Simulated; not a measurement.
# Ca2H2Br2, PBE: a self-consistent calculation at fixed positions

Program: an electronic-structure code (development build), plane waves with its own PAW datasets. The cell is strained, with displaced atoms. It was generated, and needn't be a real material.

## Input

Lengths are in Å, energies in eV and positions fractional. Keys for the starting density, mixing and convergence are left out.

```yaml
crystal:
  lattice:
    - [3.846341, -0.004123, -0.001582]
    - [-0.004123, 3.848105, -0.004277]
    - [-0.003245, -0.00877, 7.871859]
  atoms:
    - { symbol: Ca, position: [0.984355, 0.502682, 0.146915] }
    - { symbol: Ca, position: [0.500162, 0.002367, 0.86066] }
    - { symbol: H, position: [0.004531, 0.005279, 0.002691] }
    - { symbol: H, position: [0.487878, 0.504785, 0.999335] }
    - { symbol: Br, position: [0.992869, 0.502262, 0.665618] }
    - { symbol: Br, position: [0.505829, 0.007229, 0.326405] }
kpoints:
  mp_grid: { grid: [5, 5, 3], shift: [0.5, 0.5, 0.5] }
magnetization:
  spin_polarized: false
scf:
  occupations: { method: fermi_dirac }
  lower_state_search: "off"
hamiltonian:
  pseudopotentials: { kind: paw }
  xc: pbe
basis:
  ecutwfc: 420
```

## Result

- Free energy: -9239.6663 eV per cell, -1539.9444 eV per atom (its zero depends on the PAW datasets)
- Energy extrapolated to zero smearing: -9239.6663 eV per cell
- Valence electrons: 36
- k-points at the start of the run: 38
- Spin: not polarised

Electrons near each atom are the smooth valence density's integral over a sphere (radii in Å: Ca 1.40, H 0.66, Br 1.40). The spheres may overlap, only waves up to 11 Å⁻¹ are summed, and the values aren't ionic charges.

| Atom | Electrons |
|---|---|
| Ca 1 | 8.46 |
| Ca 2 | 8.45 |
| H 3 | 0.70 |
| H 4 | 0.70 |
| Br 5 | 6.09 |
| Br 6 | 6.11 |

Long-wave Fourier components of the smooth valence density, as its integral over the cell times exp(-iG·r), in electrons:

| h k l | d, Å | Re | Im |
|---|---|---|---|
| 0 0 1 | 7.872 | 7.03 | -0.41 |
| 0 0 2 | 3.936 | -5.69 | -0.13 |
| 0 1 0 | 3.848 | -0.01 | -0.12 |
| 1 0 0 | 3.846 | -0.03 | 0.92 |
| 0 1 -1 | 3.460 | 0.43 | -3.27 |
| 1 0 -1 | 3.457 | -0.87 | 3.48 |
| 1 0 1 | 3.455 | 0.06 | -3.20 |
| 0 1 1 | 3.454 | 0.35 | 3.37 |
| 0 1 -2 | 2.755 | 0.00 | -14.2 |
| 1 0 -2 | 2.752 | -0.78 | 13.9 |
| 1 0 2 | 2.750 | 0.23 | -14.6 |
| 0 1 2 | 2.748 | 0.56 | 14.2 |
| 1 -1 0 | 2.723 | -13.4 | -0.73 |
| 1 1 0 | 2.717 | -13.3 | -0.23 |

This state isn't known to be the ground state.
